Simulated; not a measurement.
# Se4SnHgCu2, PBE +U with spin-orbit coupling: a self-consistent calculation at fixed positions

Program: an electronic-structure code (development build), plane waves with its own PAW datasets. The cell is a known structure type with other elements put in, then strained and with its atoms displaced. It was generated, and needn't be a real material.

## Input

Lengths are in Å, energies in eV and positions fractional. Keys for the starting density, mixing and convergence are left out.

```yaml
crystal:
  lattice:
    - [-0.005768, 5.700866, 0.026912]
    - [5.698896, -0.005768, -0.010103]
    - [2.856269, 2.821697, -5.319123]
  atoms:
    - { symbol: Se, position: [0.399653, 0.386565, 0.748555] }
    - { symbol: Se, position: [0.574121, 0.132851, 0.268305] }
    - { symbol: Se, position: [0.864691, 0.865447, 0.719543] }
    - { symbol: Se, position: [0.137705, 0.596357, 0.272407] }
    - { symbol: Sn, position: [0.5103, 0.495744, 0.032506] }
    - { symbol: Hg, position: [0.983224, 0.001649, 0.043563] }
    - { symbol: Cu, position: [0.737709, 0.255581, 0.498417], spin: 1, spin_axis: [0.42859, 0.4234, -0.79815] }
    - { symbol: Cu, position: [0.245012, 0.750832, 0.517337], spin: 1, spin_axis: [0.42859, 0.4234, -0.79815] }
kpoints:
  mp_grid: { grid: [4, 4, 4], shift: [0.0, 0.5, 0.0] }
magnetization:
  noncollinear: true
  spin_orbit: true
scf:
  occupations: { method: fermi_dirac }
hamiltonian:
  pseudopotentials: { kind: paw_fr }
  xc: pbe
  hubbard:
    projectors: all-electron-ortho-atomic
    sites: [{ species: Cu, l: d, u_eff: 1.83 }]
basis:
  ecutwfc: 420
```

## Result

- Free energy: -55007.2607 eV per cell, -6875.9076 eV per atom (its zero depends on the PAW datasets)
- Energy extrapolated to zero smearing: -55007.2593 eV per cell
- Valence electrons: 136
- k-points at the start of the run: 64
- Spin: spinor wavefunctions, with every site's spin moment under 0.01 μB

Electrons near each atom are the smooth valence density's integral over a sphere (radii in Å: Se 1.40, Sn 1.40, Hg 1.40, Cu 1.40). The spheres may overlap, only waves up to 11 Å⁻¹ are summed, and the values aren't ionic charges.

| Atom | Electrons |
|---|---|
| Se 1 | 15.22 |
| Se 2 | 15.60 |
| Se 3 | 15.28 |
| Se 4 | 15.33 |
| Sn 5 | 12.92 |
| Hg 6 | 18.67 |
| Cu 7 | 18.69 |
| Cu 8 | 18.79 |

Eigenvalues of the Hubbard occupation matrices (spin and orbital together):

- Cu 7 3d: 0.98 0.98 0.98 0.98 0.99 0.99 0.99 0.99 0.99 0.99
- Cu 8 3d: 0.98 0.98 0.98 0.98 0.99 0.99 0.99 0.99 0.99 0.99

Long-wave Fourier components of the smooth valence density, as its integral over the cell times exp(-iG·r), in electrons:

| h k l | d, Å | Re | Im |
|---|---|---|---|
| 0 0 1 | 5.327 | -13.4 | -5.08 |
| 1 0 0 | 5.047 | -0.71 | 0.34 |
| 0 1 1 | 5.033 | -1.07 | -3.82 |
| 0 1 0 | 5.018 | 1.67 | -1.51 |
| 1 0 1 | 5.006 | 0.78 | 0.19 |
| 1 -1 0 | 4.034 | -6.24 | -3.88 |
| 1 1 1 | 4.026 | -7.17 | -4.32 |
| 1 -1 -1 | 3.231 | 51.5 | -34.3 |
| 1 1 0 | 3.219 | 48.7 | 46.7 |
| 1 1 2 | 3.206 | 50.8 | -54.8 |
| 1 -1 1 | 3.202 | 51.2 | 40.1 |
| 1 0 -1 | 3.027 | 6.41 | 1.54 |
| 0 1 2 | 3.019 | 12.1 | -5.86 |
| 0 1 -1 | 3.009 | 8.32 | -0.44 |

This state isn't known to be the ground state.
